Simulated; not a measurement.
# LiRhF6, a composed functional: a self-consistent calculation at fixed positions

Program: an electronic-structure code (development build), plane waves with its own PAW datasets. The cell is strained, with displaced atoms. It was generated, and needn't be a real material.

## Input

Lengths are in Å, energies in eV and positions fractional. Keys for the starting density, mixing and convergence are left out.

```yaml
crystal:
  lattice:
    - [2.563577, 4.398344, 0.004655]
    - [-2.468897, 4.343681, 0.059507]
    - [-0.080943, -2.880658, 4.412362]
  atoms:
    - { symbol: Li, position: [0.497896, 0.506408, 0.48714] }
    - { symbol: Rh, position: [0.990831, 0.988771, 0.98975] }
    - { symbol: F, position: [0.232949, 0.890222, 0.75597] }
    - { symbol: F, position: [0.633885, 0.257509, 0.779836] }
    - { symbol: F, position: [0.887233, 0.619458, 0.759667] }
    - { symbol: F, position: [0.767028, 0.091673, 0.240982] }
    - { symbol: F, position: [0.390925, 0.761436, 0.251325] }
    - { symbol: F, position: [0.114749, 0.335409, 0.245089] }
kpoints:
  mp_grid: { grid: [4, 4, 4], shift: [0.5, 0.5, 0.5] }
magnetization:
  spin_polarized: false
scf:
  occupations: { method: fermi_dirac, width: 0.0299 }
  lower_state_search: "off"
hamiltonian:
  pseudopotentials: { kind: paw }
  xc: { exchange: pbe, correlation: pbe }
basis:
  ecutwfc: 420
```

## Result

- Free energy: -11455.2896 eV per cell, -1431.9112 eV per atom (its zero depends on the PAW datasets)
- Energy extrapolated to zero smearing: -11455.2658 eV per cell
- Valence electrons: 62
- k-points at the start of the run: 32
- Spin: not polarised

Electrons near each atom are the smooth valence density's integral over a sphere (radii in Å: Li 1.40, Rh 1.40, F 0.96). The spheres may overlap, only waves up to 11 Å⁻¹ are summed, and the values aren't ionic charges.

| Atom | Electrons |
|---|---|
| Li 1 | 3.39 |
| Rh 2 | 17.40 |
| F 3 | 6.67 |
| F 4 | 6.70 |
| F 5 | 6.68 |
| F 6 | 6.67 |
| F 7 | 6.67 |
| F 8 | 6.70 |

Long-wave Fourier components of the smooth valence density, as the integral over the cell of the density times exp(-iG·r), in electrons:

| h k l | d, Å | Re | Im |
|---|---|---|---|
| 0 0 1 | 4.433 | 13.1 | 0.51 |
| 1 0 0 | 4.164 | 12.2 | 1.31 |
| 0 1 0 | 4.141 | 12.9 | 0.48 |
| 1 1 -1 | 4.133 | 13.1 | 0.51 |
| 1 0 -1 | 3.691 | 17.7 | 0.09 |
| 1 1 0 | 3.678 | 18.2 | -0.81 |
| 0 1 -1 | 3.579 | 17.9 | 1.10 |
| 0 1 1 | 2.669 | 7.27 | -1.65 |
| 1 0 1 | 2.638 | 7.22 | 2.88 |
| 1 1 -2 | 2.627 | 7.86 | 0.71 |
| 2 1 -1 | 2.545 | -3.80 | -0.08 |
| 1 -1 0 | 2.515 | -0.79 | 0.33 |
| 1 2 -1 | 2.497 | -4.80 | -1.05 |
| 1 0 -2 | 2.288 | 5.75 | 0.45 |

This state isn't known to be the ground state.
